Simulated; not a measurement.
# Sr2MnO4, r2SCAN: a self-consistent calculation at fixed positions

Program: an electronic-structure code (development build), plane waves with its own PAW datasets. The cell is strained, with displaced atoms. It was generated, and needn't be a real material.

## Input

Lengths are in Å, energies in eV and positions fractional. Keys for the starting density, mixing and convergence are left out.

```yaml
crystal:
  lattice:
    - [0.023287, 3.622647, -0.014317]
    - [3.762685, 0.023287, 0.015019]
    - [1.868207, 1.846588, -6.074334]
  atoms:
    - { symbol: Sr, position: [0.314234, 0.40993, 0.273934] }
    - { symbol: Sr, position: [0.650587, 0.587987, 0.743478] }
    - { symbol: Mn, position: [0.986929, 0.027839, 0.002379] }
    - { symbol: O, position: [0.534605, 0.044055, 0.987196] }
    - { symbol: O, position: [0.973007, 0.49216, 0.031736] }
    - { symbol: O, position: [0.178586, 0.137202, 0.698097] }
    - { symbol: O, position: [0.86633, 0.817423, 0.251162] }
kpoints:
  mp_grid: { grid: [5, 5, 3], shift: [0.5, 0.0, 0.5] }
magnetization:
  spin_polarized: true
scf:
  occupations: { method: fermi_dirac }
hamiltonian:
  pseudopotentials: { kind: paw }
  xc: r2scan
basis:
  ecutwfc: 500
```

## Result

- Free energy: -13293.4313 eV per cell, -1899.0616 eV per atom (its zero depends on the PAW datasets)
- Energy extrapolated to zero smearing: -13293.4295 eV per cell
- Valence electrons: 59
- k-points at the start of the run: 38
- Spin: collinear
- Total spin moment of the cell: about 3.0 μB

Electrons near each atom are the smooth valence density's integral over a sphere (radii in Å: Sr 1.40, Mn 1.40, O 0.95). The spheres may overlap, only waves up to 11 Å⁻¹ are summed, and the values aren't ionic charges. The spin moments are the program's own, from other spheres that don't overlap.

| Atom | Electrons | Spin moment, μB |
|---|---|---|
| Sr 1 | 8.36 | 0.01 |
| Sr 2 | 8.30 | 0.00 |
| Mn 3 | 17.89 | 1.96 |
| O 4 | 5.99 | 0.08 |
| O 5 | 5.91 | 0.04 |
| O 6 | 5.75 | 0.06 |
| O 7 | 6.03 | 0.12 |

Long-wave Fourier components of the smooth valence density, as the integral over the cell of the density times exp(-iG·r), in electrons:

| h k l | d, Å | Re | Im |
|---|---|---|---|
| 0 0 1 | 6.074 | 21.2 | -1.02 |
| 0 1 0 | 3.602 | 6.60 | -2.98 |
| 0 1 1 | 3.586 | 13.0 | 0.18 |
| 1 0 1 | 3.479 | 9.30 | 0.95 |
| 1 0 0 | 3.464 | 11.1 | 1.40 |
| 0 0 2 | 3.037 | 1.30 | -3.11 |
| 0 1 -1 | 2.768 | 6.57 | -3.71 |
| 0 1 2 | 2.745 | 11.4 | -4.85 |
| 1 0 2 | 2.711 | 8.04 | -1.43 |
| 1 0 -1 | 2.689 | 9.34 | 7.22 |
| 1 1 1 | 2.626 | 17.2 | 2.33 |
| 1 -1 0 | 2.593 | 15.5 | 0.08 |
| 1 1 2 | 2.411 | 0.82 | 1.02 |
| 1 1 0 | 2.410 | -1.86 | 0.18 |

This state isn't known to be the ground state.
